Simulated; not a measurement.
# B2Os3Lu, r2SCAN +U: a self-consistent calculation at fixed positions

Program: an electronic-structure code (development build), plane waves with its own PAW datasets. The cell is strained, with displaced atoms. It was generated, and needn't be a real material.

## Input

Lengths are in Å, energies in eV and positions fractional. Keys for the starting density, mixing and convergence are left out.

```yaml
crystal:
  lattice:
    - [5.438905, 0.022951, -0.150451]
    - [-2.699576, 4.67862, 0.079203]
    - [-0.084506, 0.002579, 3.093372]
  atoms:
    - { symbol: B, position: [0.319777, 0.649425, 0.003924] }
    - { symbol: B, position: [0.693931, 0.362148, 0.002556] }
    - { symbol: Os, position: [0.52694, 0.006608, 0.469354] }
    - { symbol: Os, position: [0.538944, 0.48674, 0.522934] }
    - { symbol: Os, position: [0.984028, 0.522346, 0.540858] }
    - { symbol: Lu, position: [0.997339, 0.944605, 0.101218] }
kpoints:
  mp_grid: { grid: [4, 4, 6], shift: [0.5, 0.5, 0.5] }
magnetization:
  spin_polarized: false
scf:
  occupations: { method: fermi_dirac }
  lower_state_search: "off"
hamiltonian:
  pseudopotentials: { kind: paw }
  xc: r2scan
  hubbard:
    projectors: all-electron-ortho-atomic
    sites: [{ species: Os, l: d, u_eff: 2.0 }]
basis:
  ecutwfc: 500
```

## Result

- Free energy: -49242.9070 eV per cell, -8207.1512 eV per atom (its zero depends on the PAW datasets)
- Energy extrapolated to zero smearing: -49242.8508 eV per cell
- Valence electrons: 79
- k-points at the start of the run: 48
- Spin: not polarised

Electrons near each atom are the smooth valence density's integral over a sphere (radii in Å: B 1.15, Os 1.40, Lu 1.40). The spheres may overlap, only waves up to 11 Å⁻¹ are summed, and the values aren't ionic charges.

| Atom | Electrons |
|---|---|
| B 1 | 3.03 |
| B 2 | 3.82 |
| Os 3 | 15.20 |
| Os 4 | 15.61 |
| Os 5 | 15.72 |
| Lu 6 | 23.12 |

Eigenvalues of the Hubbard occupation matrices (for one spin):

- Os 3 5d: 0.58 0.66 0.69 0.74 0.83
- Os 4 5d: 0.59 0.67 0.69 0.71 0.83
- Os 5 5d: 0.58 0.66 0.69 0.72 0.84

Long-wave Fourier components of the smooth valence density, as its integral over the cell times exp(-iG·r), in electrons:

| h k l | d, Å | Re | Im |
|---|---|---|---|
| 1 0 0 | 4.719 | 7.19 | 6.92 |
| 0 1 0 | 4.690 | 4.64 | 7.46 |
| 1 -1 0 | 4.684 | 4.91 | -12.3 |
| 0 0 1 | 3.090 | -10.6 | -8.54 |
| 1 1 0 | 2.720 | 9.00 | 6.31 |
| 2 -1 0 | 2.716 | 10.7 | -5.71 |
| 1 -2 0 | 2.700 | 6.58 | -2.97 |
| 1 0 -1 | 2.642 | 19.6 | 3.31 |
| 1 -1 -1 | 2.639 | 20.7 | 7.50 |
| 0 1 1 | 2.583 | 20.8 | -9.12 |
| 0 1 -1 | 2.578 | 14.8 | 17.4 |
| 1 0 1 | 2.531 | 18.7 | -10.3 |
| 1 -1 1 | 2.524 | 15.9 | -8.86 |
| 2 0 0 | 2.359 | 32.3 | -3.47 |

This state isn't known to be the ground state.
